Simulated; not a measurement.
# Fe2B2Ru, r2SCAN: a self-consistent calculation at fixed positions

Program: an electronic-structure code (development build), plane waves with its own PAW datasets. The cell is a known structure type with other elements put in, at an estimated volume. It was generated, and needn't be a real material.

## Input

Lengths are in Å, energies in eV and positions fractional. Keys for the starting density, mixing and convergence are left out.

```yaml
crystal:
  lattice:
    - [0.0, 3.317505, 0.0]
    - [3.317505, 0.0, 0.0]
    - [1.658752, 1.658752, -4.41861]
  atoms:
    - { symbol: Fe, position: [0.75, 0.25, 0.5] }
    - { symbol: Fe, position: [0.25, 0.75, 0.5] }
    - { symbol: B, position: [0.375, 0.375, 0.25] }
    - { symbol: B, position: [0.625, 0.625, 0.75] }
    - { symbol: Ru, position: [0.0, 0.0, 0.0] }
kpoints:
  mp_grid: { grid: [6, 6, 4], shift: [0.0, 0.0, 0.0] }
magnetization:
  spin_polarized: false
scf:
  occupations: { method: fermi_dirac, width: 0.0384 }
  lower_state_search: "off"
hamiltonian:
  pseudopotentials: { kind: paw }
  xc: r2scan
basis:
  ecutwfc: 500
```

## Result

- Free energy: -15173.8648 eV per cell, -3034.7730 eV per atom (its zero depends on the PAW datasets)
- Energy extrapolated to zero smearing: -15173.8499 eV per cell
- Valence electrons: 54
- k-points at the start of the run: 47
- Spin: not polarised

Electrons near each atom are the smooth valence density's integral over a sphere (radii in Å: Fe 1.40, B 1.15, Ru 1.40). The spheres may overlap, only waves up to 11 Å⁻¹ are summed, and the values aren't ionic charges.

| Atom | Electrons |
|---|---|
| Fe 1 | 16.96 |
| Fe 2 | 16.96 |
| B 3 | 3.16 |
| B 4 | 3.16 |
| Ru 5 | 15.00 |

Long-wave Fourier components of the smooth valence density, as its integral over the cell times exp(-iG·r), in electrons:

| h k l | d, Å | Re | Im |
|---|---|---|---|
| 0 0 1 | 4.419 | -14.7 | 0.00 |
| 0 1 0 | 3.106 | 7.92 | 0.00 |
| 0 1 1 | 3.106 | 7.92 | 0.00 |
| 1 0 0 | 3.106 | 7.92 | 0.00 |
| 1 0 1 | 3.106 | 7.92 | 0.00 |
| 1 1 1 | 2.346 | -10.4 | 0.00 |
| 1 -1 0 | 2.346 | -10.4 | 0.00 |
| 0 0 2 | 2.209 | 23.7 | 0.00 |
| 0 1 2 | 2.203 | 7.80 | 0.00 |
| 0 1 -1 | 2.203 | 7.80 | 0.00 |
| 1 0 2 | 2.203 | 7.80 | 0.00 |
| 1 0 -1 | 2.203 | 7.80 | 0.00 |
| 1 1 2 | 2.072 | 23.2 | 0.00 |
| 1 1 0 | 2.072 | 23.2 | 0.00 |

This state isn't known to be the ground state.
